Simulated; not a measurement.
# CdTlSe2, a composed functional: a self-consistent calculation at fixed positions

Program: an electronic-structure code (development build), plane waves with its own PAW datasets. The cell is a known structure type with other elements put in, at an estimated volume. It was generated, and needn't be a real material.

## Input

Lengths are in Å, energies in eV and positions fractional. Keys for the starting density, mixing and convergence are left out.

```yaml
crystal:
  lattice:
    - [1.886352, 3.267254, 0.0]
    - [-1.886352, 3.267254, 0.0]
    - [0.0, 0.0, 7.04859]
  atoms:
    - { symbol: Cd, position: [0.0, 0.0, 0.0] }
    - { symbol: Tl, position: [0.0, 0.0, 0.5] }
    - { symbol: Se, position: [0.3333, 0.3334, 0.245] }
    - { symbol: Se, position: [0.6667, 0.6666, 0.755] }
kpoints:
  mp_grid: { grid: [6, 6, 3], shift: [0.0, 0.0, 0.5] }
magnetization:
  spin_polarized: false
scf:
  occupations: { method: fermi_dirac }
  lower_state_search: "off"
hamiltonian:
  pseudopotentials: { kind: paw }
  xc:
    exchange: { pbe: { weight: 1.0, kappa: 0.577, mu: 0.1842 } }
    correlation: pbesol
basis:
  ecutwfc: 420
```

## Result

- Free energy: -30532.2185 eV per cell, -7633.0546 eV per atom (its zero depends on the PAW datasets)
- Energy extrapolated to zero smearing: -30532.1979 eV per cell
- Valence electrons: 65
- k-points at the start of the run: 34
- Spin: not polarised

Electrons near each atom are the smooth valence density's integral over a sphere (radii in Å: Cd 1.40, Tl 1.40, Se 1.40). The spheres may overlap, only waves up to 11 Å⁻¹ are summed, and the values aren't ionic charges.

| Atom | Electrons |
|---|---|
| Cd 1 | 18.72 |
| Tl 2 | 11.34 |
| Se 3 | 15.06 |
| Se 4 | 15.06 |

Long-wave Fourier components of the smooth valence density, as its integral over the cell times exp(-iG·r), in electrons:

| h k l | d, Å | Re | Im |
|---|---|---|---|
| 0 0 1 | 7.049 | 7.94 | 0.00 |
| 0 0 2 | 3.524 | -1.17 | 0.00 |
| 0 1 0 | 3.267 | 10.2 | 0.00 |
| 1 0 0 | 3.267 | 10.2 | 0.00 |
| 1 1 0 | 3.267 | 10.2 | 0.00 |
| 0 1 1 | 2.964 | -12.5 | 0.00 |
| 0 1 -1 | 2.964 | 24.9 | 0.00 |
| 1 0 1 | 2.964 | -12.6 | 0.00 |
| 1 0 -1 | 2.964 | 24.9 | 0.00 |
| 1 1 1 | 2.964 | 24.9 | 0.00 |
| 1 1 -1 | 2.964 | -12.6 | 0.00 |
| 0 1 2 | 2.396 | 24.7 | 0.00 |
| 0 1 -2 | 2.396 | 26.6 | 0.00 |
| 1 0 2 | 2.396 | 24.7 | 0.00 |

This state isn't known to be the ground state.
